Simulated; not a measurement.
# InNSc3, PBE: a self-consistent calculation at fixed positions

Program: an electronic-structure code (development build), plane waves with its own PAW datasets. The cell matches entry 1533894 of the Crystallography Open Database, at 0.997 times its volume per atom.

## Input

Lengths are in Å, energies in eV and positions fractional. Keys for the starting density, mixing and convergence are left out.

```yaml
crystal:
  lattice:
    - [4.443175, 0.0, 0.0]
    - [0.0, 4.443175, 0.0]
    - [0.0, 0.0, 4.443175]
  atoms:
    - { symbol: In, position: [0.0, 0.0, 0.0] }
    - { symbol: "N", position: [0.5, 0.5, 0.5] }
    - { symbol: Sc, position: [0.5, 0.5, 0.0] }
    - { symbol: Sc, position: [0.0, 0.5, 0.5] }
    - { symbol: Sc, position: [0.5, 0.0, 0.5] }
kpoints:
  mp_grid: { grid: [4, 4, 4], shift: [0.0, 0.0, 0.0] }
magnetization:
  spin_polarized: false
scf:
  occupations: { method: fermi_dirac }
  lower_state_search: "off"
hamiltonian:
  pseudopotentials: { kind: paw }
  xc: pbe
basis:
  ecutwfc: 420
```

## Result

- Free energy: -12394.9208 eV per cell, -2478.9842 eV per atom (its zero depends on the PAW datasets)
- Energy extrapolated to zero smearing: -12394.8796 eV per cell
- Valence electrons: 51
- k-points at the start of the run: 10
- Spin: not polarised

Electrons near each atom are the smooth valence density's integral over a sphere (radii in Å: In 1.40, N 1.02, Sc 1.40). The spheres may overlap, only waves up to 11 Å⁻¹ are summed, and the values aren't ionic charges.

| Atom | Electrons |
|---|---|
| In 1 | 11.66 |
| N 2 | 4.93 |
| Sc 3 | 9.72 |
| Sc 4 | 9.72 |
| Sc 5 | 9.72 |

Long-wave Fourier components of the smooth valence density, as its integral over the cell times exp(-iG·r), in electrons:

| h k l | d, Å | Re | Im |
|---|---|---|---|
| 0 0 1 | 4.443 | -2.53 | 0.00 |
| 0 1 0 | 4.443 | -2.53 | 0.00 |
| 1 0 0 | 4.443 | -2.53 | 0.00 |
| 0 1 1 | 3.142 | 4.91 | 0.00 |
| 0 1 -1 | 3.142 | 4.91 | 0.00 |
| 1 0 1 | 3.142 | 4.91 | 0.00 |
| 1 0 -1 | 3.142 | 4.91 | 0.00 |
| 1 1 0 | 3.142 | 4.91 | 0.00 |
| 1 -1 0 | 3.142 | 4.91 | 0.00 |
| 1 1 1 | 2.565 | 19.8 | 0.00 |
| 1 1 -1 | 2.565 | 19.8 | 0.00 |
| 1 -1 1 | 2.565 | 19.8 | 0.00 |
| 1 -1 -1 | 2.565 | 19.8 | 0.00 |
| 0 0 2 | 2.222 | 22.0 | 0.00 |

This state isn't known to be the ground state.
